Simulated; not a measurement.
# Mn10Ce2, revPBE: a self-consistent calculation at fixed positions

Program: an electronic-structure code (development build), plane waves with its own PAW datasets. The cell is a known structure type with other elements put in, then strained and with its atoms displaced. It was generated, and needn't be a real material.

## Input

Lengths are in Å, energies in eV and positions fractional. Keys for the starting density, mixing and convergence are left out.

```yaml
crystal:
  lattice:
    - [5.129376, -0.147439, -0.067289]
    - [-2.692374, 4.685696, 0.024646]
    - [-0.111146, -0.017164, 8.52835]
  atoms:
    - { symbol: Mn, position: [0.311252, 0.644209, 0.630378] }
    - { symbol: Mn, position: [0.652065, 0.327904, 0.133926] }
    - { symbol: Mn, position: [0.163647, 0.835835, 0.943525] }
    - { symbol: Mn, position: [0.326974, 0.158397, 0.455858] }
    - { symbol: Mn, position: [0.150505, 0.324069, 0.954873] }
    - { symbol: Mn, position: [0.836181, 0.177423, 0.461746] }
    - { symbol: Mn, position: [0.67914, 0.849847, 0.943471] }
    - { symbol: Mn, position: [0.806176, 0.657524, 0.461089] }
    - { symbol: Mn, position: [0.007253, 0.008955, 0.185923] }
    - { symbol: Mn, position: [0.001179, 0.005873, 0.674076] }
    - { symbol: Ce, position: [0.327429, 0.67236, 0.260756] }
    - { symbol: Ce, position: [0.673535, 0.345301, 0.753819] }
kpoints:
  mp_grid: { grid: [4, 4, 2], shift: [0.0, 0.5, 0.5] }
magnetization:
  spin_polarized: false
scf:
  occupations: { method: gaussian, width: 0.0532 }
  lower_state_search: "off"
hamiltonian:
  pseudopotentials: { kind: paw }
  xc: revpbe
basis:
  ecutwfc: 420
```

## Result

- Free energy: -52178.5408 eV per cell, -4348.2117 eV per atom (its zero depends on the PAW datasets)
- Energy extrapolated to zero smearing: -52178.5111 eV per cell
- Valence electrons: 174
- k-points at the start of the run: 16
- Spin: not polarised

Electrons near each atom are the smooth valence density's integral over a sphere (radii in Å: Mn 1.40, Ce 1.40). The spheres may overlap, only waves up to 11 Å⁻¹ are summed, and the values aren't ionic charges.

| Atom | Electrons |
|---|---|
| Mn 1 | 14.10 |
| Mn 2 | 14.04 |
| Mn 3 | 14.45 |
| Mn 4 | 14.60 |
| Mn 5 | 14.48 |
| Mn 6 | 14.55 |
| Mn 7 | 14.50 |
| Mn 8 | 14.52 |
| Mn 9 | 14.46 |
| Mn 10 | 14.63 |
| Ce 11 | 9.40 |
| Ce 12 | 9.46 |

Long-wave Fourier components of the smooth valence density, as its integral over the cell times exp(-iG·r), in electrons:

| h k l | d, Å | Re | Im |
|---|---|---|---|
| 0 0 1 | 8.526 | -2.63 | 2.51 |
| 0 1 0 | 4.606 | 17.3 | -3.58 |
| 1 -1 0 | 4.588 | 18.1 | 0.33 |
| 1 0 0 | 4.373 | 19.4 | -0.19 |
| 0 0 2 | 4.263 | 29.2 | -1.54 |
| 1 -1 -1 | 4.076 | 8.98 | 5.32 |
| 0 1 -1 | 4.061 | 13.2 | 5.44 |
| 0 1 1 | 4.044 | -7.49 | 4.23 |
| 1 -1 1 | 4.005 | -11.0 | 4.61 |
| 1 0 -1 | 3.931 | -7.09 | -7.94 |
| 1 0 1 | 3.852 | 8.87 | -2.11 |
| 1 -1 -2 | 3.156 | 2.09 | 2.01 |
| 0 1 -2 | 3.137 | 4.99 | -4.15 |
| 0 1 2 | 3.121 | -2.35 | 0.36 |

This state isn't known to be the ground state.
